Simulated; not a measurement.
# Sb2Au2K4, r2SCAN: a self-consistent calculation at fixed positions

Program: an electronic-structure code (development build), plane waves with its own PAW datasets. The cell is a known structure type with other elements put in, then strained and with its atoms displaced. It was generated, and needn't be a real material.

## Input

Lengths are in Å, energies in eV and positions fractional. Keys for the starting density, mixing and convergence are left out.

```yaml
crystal:
  lattice:
    - [5.02817, 4.13901, 0.098036]
    - [5.085752, -4.209665, -0.16408]
    - [0.041574, -0.202463, -6.65594]
  atoms:
    - { symbol: Sb, position: [0.220451, 0.792773, 0.737014] }
    - { symbol: Sb, position: [0.79221, 0.19733, 0.253396] }
    - { symbol: Au, position: [0.509026, 0.518529, 0.985408] }
    - { symbol: Au, position: [0.475668, 0.489952, 0.490035] }
    - { symbol: K, position: [0.635676, 0.988847, 0.766939] }
    - { symbol: K, position: [0.309875, 0.013674, 0.231786] }
    - { symbol: K, position: [0.977794, 0.654854, 0.237184] }
    - { symbol: K, position: [0.017855, 0.327698, 0.776792] }
kpoints:
  mp_grid: { grid: [3, 3, 3], shift: [0.5, 0.0, 0.5] }
magnetization:
  spin_polarized: false
scf:
  occupations: { method: gaussian, width: 0.0316 }
  lower_state_search: "off"
hamiltonian:
  pseudopotentials: { kind: paw }
  xc: r2scan
basis:
  ecutwfc: 500
```

## Result

- Free energy: -45499.0360 eV per cell, -5687.3795 eV per atom (its zero depends on the PAW datasets)
- Energy extrapolated to zero smearing: -45499.0360 eV per cell
- Valence electrons: 104
- k-points at the start of the run: 14
- Spin: not polarised

Electrons near each atom are the smooth valence density's integral over a sphere (radii in Å: Sb 1.40, Au 1.40, K 1.40). The spheres may overlap, only waves up to 11 Å⁻¹ are summed, and the values aren't ionic charges.

| Atom | Electrons |
|---|---|
| Sb 1 | 13.10 |
| Sb 2 | 13.06 |
| Au 3 | 17.73 |
| Au 4 | 17.69 |
| K 5 | 7.84 |
| K 6 | 7.84 |
| K 7 | 7.83 |
| K 8 | 7.83 |

Long-wave Fourier components of the smooth valence density, as the integral over the cell of the density times exp(-iG·r), in electrons:

| h k l | d, Å | Re | Im |
|---|---|---|---|
| 0 0 1 | 6.646 | 2.15 | 0.35 |
| 0 1 0 | 6.475 | -18.8 | 0.59 |
| 1 0 0 | 6.391 | -20.7 | -2.96 |
| 1 1 0 | 5.056 | 39.1 | -1.45 |
| 0 1 1 | 4.772 | -12.3 | 1.07 |
| 1 0 -1 | 4.700 | -12.8 | 7.16 |
| 1 0 1 | 4.518 | 13.6 | 0.38 |
| 0 1 -1 | 4.514 | 12.8 | 2.00 |
| 1 -1 0 | 4.168 | -0.98 | 2.80 |
| 1 1 1 | 4.048 | -0.93 | -6.72 |
| 1 1 -1 | 4.001 | -4.49 | -5.57 |
| 1 -1 -1 | 3.633 | 10.1 | 1.88 |
| 1 -1 1 | 3.437 | -10.1 | -1.45 |
| 0 0 2 | 3.323 | -15.2 | 3.62 |

This state isn't known to be the ground state.
